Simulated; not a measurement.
# Eu2Cl4, PBE +U: a self-consistent calculation at fixed positions

Program: an electronic-structure code (development build), plane waves with its own PAW datasets. The cell is a known structure type with other elements put in, at an estimated volume. It was generated, and needn't be a real material.

## Input

Lengths are in Å, energies in eV and positions fractional. Keys for the starting density, mixing and convergence are left out.

```yaml
crystal:
  lattice:
    - [3.49628266, 3.49628266, 0.0]
    - [-3.49628266, 3.49628266, 0.0]
    - [0.0, 0.0, 6.99256532]
  atoms:
    - { symbol: Eu, position: [0.0, 0.0, 0.0], spin: 7.0 }
    - { symbol: Eu, position: [0.5, 0.5, 0.5], spin: 7.0 }
    - { symbol: Cl, position: [0.5, 0.0, 0.25] }
    - { symbol: Cl, position: [0.0, 0.5, 0.75] }
    - { symbol: Cl, position: [0.5, 0.0, 0.75] }
    - { symbol: Cl, position: [0.0, 0.5, 0.25] }
kpoints:
  mp_grid: { grid: [4, 4, 3], shift: [0.0, 0.0, 0.0] }
magnetization:
  spin_polarized: true
scf:
  occupations: { method: gaussian, width: 0.0364 }
hamiltonian:
  pseudopotentials: { kind: paw }
  xc: pbe
  hubbard:
    sites: [{ species: Eu, l: f, u_eff: 3.23 }]
    projectors: all-electron-ortho-atomic
basis:
  ecutwfc: 420
```

## Result

- Free energy: -21865.1528 eV per cell, -3644.1921 eV per atom (its zero depends on the PAW datasets)
- Energy extrapolated to zero smearing: -21865.1528 eV per cell
- Valence electrons: 62
- k-points at the start of the run: 12
- Spin: collinear
- Total spin moment of the cell: about 14.0 μB

Electrons near each atom are the smooth valence density's integral over a sphere (radii in Å: Eu 1.40, Cl 1.28). The spheres may overlap, only waves up to 11 Å⁻¹ are summed, and the values aren't ionic charges. The spin moments are the program's own, from other spheres that don't overlap.

| Atom | Electrons | Spin moment, μB |
|---|---|---|
| Eu 1 | 14.77 | 6.90 |
| Eu 2 | 14.77 | 6.90 |
| Cl 3 | 6.26 | -0.01 |
| Cl 4 | 6.26 | -0.01 |
| Cl 5 | 6.26 | -0.01 |
| Cl 6 | 6.26 | -0.01 |

Long-wave Fourier components of the smooth valence density, as the integral over the cell of the density times exp(-iG·r), in electrons:

| h k l | d, Å | Re | Im |
|---|---|---|---|
| 0 1 1 | 4.037 | 24.1 | 0.00 |
| 0 1 -1 | 4.037 | 24.1 | 0.00 |
| 1 0 1 | 4.037 | 24.1 | 0.00 |
| 1 0 -1 | 4.037 | 24.1 | 0.00 |
| 0 0 2 | 3.496 | 4.84 | 0.00 |
| 1 1 0 | 3.496 | 4.84 | 0.00 |
| 1 -1 0 | 3.496 | 4.84 | 0.00 |
| 0 2 0 | 2.472 | 26.4 | 0.00 |
| 1 1 2 | 2.472 | 26.4 | 0.00 |
| 1 1 -2 | 2.472 | 26.4 | 0.00 |
| 1 -1 2 | 2.472 | 26.4 | 0.00 |
| 1 -1 -2 | 2.472 | 26.4 | 0.00 |
| 2 0 0 | 2.472 | 26.4 | 0.00 |
| 0 1 3 | 2.108 | 13.2 | 0.00 |

This state isn't known to be the ground state.
